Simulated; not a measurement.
# Mg6Pd2, PBE: a self-consistent calculation at fixed positions

Program: an electronic-structure code (development build), plane waves with its own PAW datasets. The cell is a known structure type with other elements put in, then strained and with its atoms displaced. It was generated, and needn't be a real material.

## Input

Lengths are in Å, energies in eV and positions fractional. Keys for the starting density, mixing and convergence are left out.

```yaml
crystal:
  lattice:
    - [4.41485, -0.031078, 0.053523]
    - [-2.23434, 3.89449, -0.01252]
    - [0.097587, 0.029983, 8.148198]
  atoms:
    - { symbol: Mg, position: [0.28649, 0.638137, 0.588829] }
    - { symbol: Mg, position: [0.690354, 0.314062, 0.118319] }
    - { symbol: Mg, position: [0.392039, 0.720843, 0.92253] }
    - { symbol: Mg, position: [0.715986, 0.332423, 0.3986] }
    - { symbol: Pd, position: [0.052986, 0.107973, 0.256934] }
    - { symbol: Pd, position: [0.02206, 0.963561, 0.771896] }
    - { symbol: Mg, position: [0.32759, 0.68912, 0.256731] }
    - { symbol: Mg, position: [0.72593, 0.366936, 0.777079] }
kpoints:
  mp_grid: { grid: [5, 5, 3], shift: [0.5, 0.0, 0.5] }
magnetization:
  spin_polarized: false
scf:
  occupations: { method: fermi_dirac }
  lower_state_search: "off"
hamiltonian:
  pseudopotentials: { kind: paw }
  xc: pbe
basis:
  ecutwfc: 420
```

## Result

- Free energy: -25486.7809 eV per cell, -3185.8476 eV per atom (its zero depends on the PAW datasets)
- Energy extrapolated to zero smearing: -25486.7280 eV per cell
- Valence electrons: 96
- k-points at the start of the run: 38
- Spin: not polarised

Electrons near each atom are the smooth valence density's integral over a sphere (radii in Å: Mg 1.40, Pd 1.40). The spheres may overlap, only waves up to 11 Å⁻¹ are summed, and the values aren't ionic charges.

| Atom | Electrons |
|---|---|
| Mg 1 | 9.08 |
| Mg 2 | 9.33 |
| Mg 3 | 9.14 |
| Mg 4 | 9.33 |
| Pd 5 | 17.50 |
| Pd 6 | 17.39 |
| Mg 7 | 9.61 |
| Mg 8 | 9.43 |

Long-wave Fourier components of the smooth valence density, as its integral over the cell times exp(-iG·r), in electrons:

| h k l | d, Å | Re | Im |
|---|---|---|---|
| 0 0 1 | 8.146 | 2.48 | -2.86 |
| 0 0 2 | 4.073 | -32.3 | 7.56 |
| 0 1 0 | 3.879 | 2.46 | -4.41 |
| 1 -1 0 | 3.860 | -4.17 | 2.12 |
| 1 0 0 | 3.813 | 9.34 | -3.16 |
| 0 1 1 | 3.512 | -9.52 | 2.65 |
| 1 -1 1 | 3.512 | 9.54 | 1.74 |
| 0 1 -1 | 3.492 | 18.1 | 0.07 |
| 1 0 1 | 3.487 | -4.62 | 4.87 |
| 1 -1 -1 | 3.465 | -6.02 | -4.11 |
| 1 0 -1 | 3.421 | -2.09 | 0.70 |
| 1 -1 2 | 2.826 | -15.5 | 6.77 |
| 0 1 2 | 2.820 | -16.1 | 11.1 |
| 1 0 2 | 2.818 | -24.5 | 3.13 |

This state isn't known to be the ground state.
